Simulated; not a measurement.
# Sr2O2, HSE06: a self-consistent calculation at fixed positions

Program: an electronic-structure code (development build), plane waves with its own PAW datasets. The cell is a known structure type with other elements put in, at an estimated volume. It was generated, and needn't be a real material.

## Input

Lengths are in Å, energies in eV and positions fractional. Keys for the starting density, mixing and convergence are left out.

```yaml
crystal:
  lattice:
    - [-2.012689, 3.500551, 2.994352]
    - [4.025377, 0.0, 0.0]
    - [2.012689, 3.500551, -2.994352]
  atoms:
    - { symbol: Sr, position: [0.25, 0.0, 0.25] }
    - { symbol: Sr, position: [0.75, 0.0, 0.75] }
    - { symbol: O, position: [0.38, 0.38, 0.62] }
    - { symbol: O, position: [0.62, 0.62, 0.38] }
kpoints:
  mp_grid: { grid: [2, 3, 2], shift: [0, 0, 0] }
magnetization:
  spin_polarized: false
scf:
  occupations: { method: methfessel_paxton, width: 0.0285 }
hamiltonian:
  pseudopotentials: { kind: paw }
  xc: hse06
basis:
  ecutwfc: 420
```

## Result

The hybrid ran on the mesh above. Its free energy and density were then corrected to a 4×5×4 mesh, by adding the change that a PBE run showed between the two meshes.

- Free energy: -8226.9369 eV per cell, -2056.7342 eV per atom (its zero depends on the PAW datasets)
- Valence electrons: 32
- k-points at the start of the run: 6
- Spin: not polarised

Electrons near each atom are the smooth valence density's integral over a sphere (radii in Å: Sr 1.40, O 0.95). The spheres may overlap, only waves up to 11 Å⁻¹ are summed, and the values aren't ionic charges.

| Atom | Electrons |
|---|---|
| Sr 1 | 8.02 |
| Sr 2 | 8.02 |
| O 3 | 5.72 |
| O 4 | 5.72 |

Long-wave Fourier components of the smooth valence density, as its integral over the cell times exp(-iG·r), in electrons:

| h k l | d, Å | Re | Im |
|---|---|---|---|
| 0 0 1 | 4.551 | -7.52 | 0.00 |
| 1 0 0 | 4.551 | -7.52 | 0.00 |
| 1 0 1 | 3.501 | -1.09 | 0.00 |
| 0 1 1 | 3.490 | 9.37 | 0.00 |
| 1 -1 0 | 3.490 | 9.37 | 0.00 |
| 0 1 0 | 3.341 | 3.30 | 0.00 |
| 1 -1 -1 | 3.341 | 3.29 | 0.00 |
| 1 0 -1 | 2.994 | 9.57 | 0.00 |
| 0 1 2 | 2.417 | -12.3 | 0.00 |
| 1 -1 1 | 2.417 | -12.3 | 0.00 |
| 1 1 1 | 2.417 | -12.3 | 0.00 |
| 2 -1 0 | 2.417 | -12.3 | 0.00 |
| 0 0 2 | 2.275 | -5.96 | 0.00 |
| 2 0 0 | 2.275 | -5.96 | 0.00 |

This state isn't known to be the ground state.
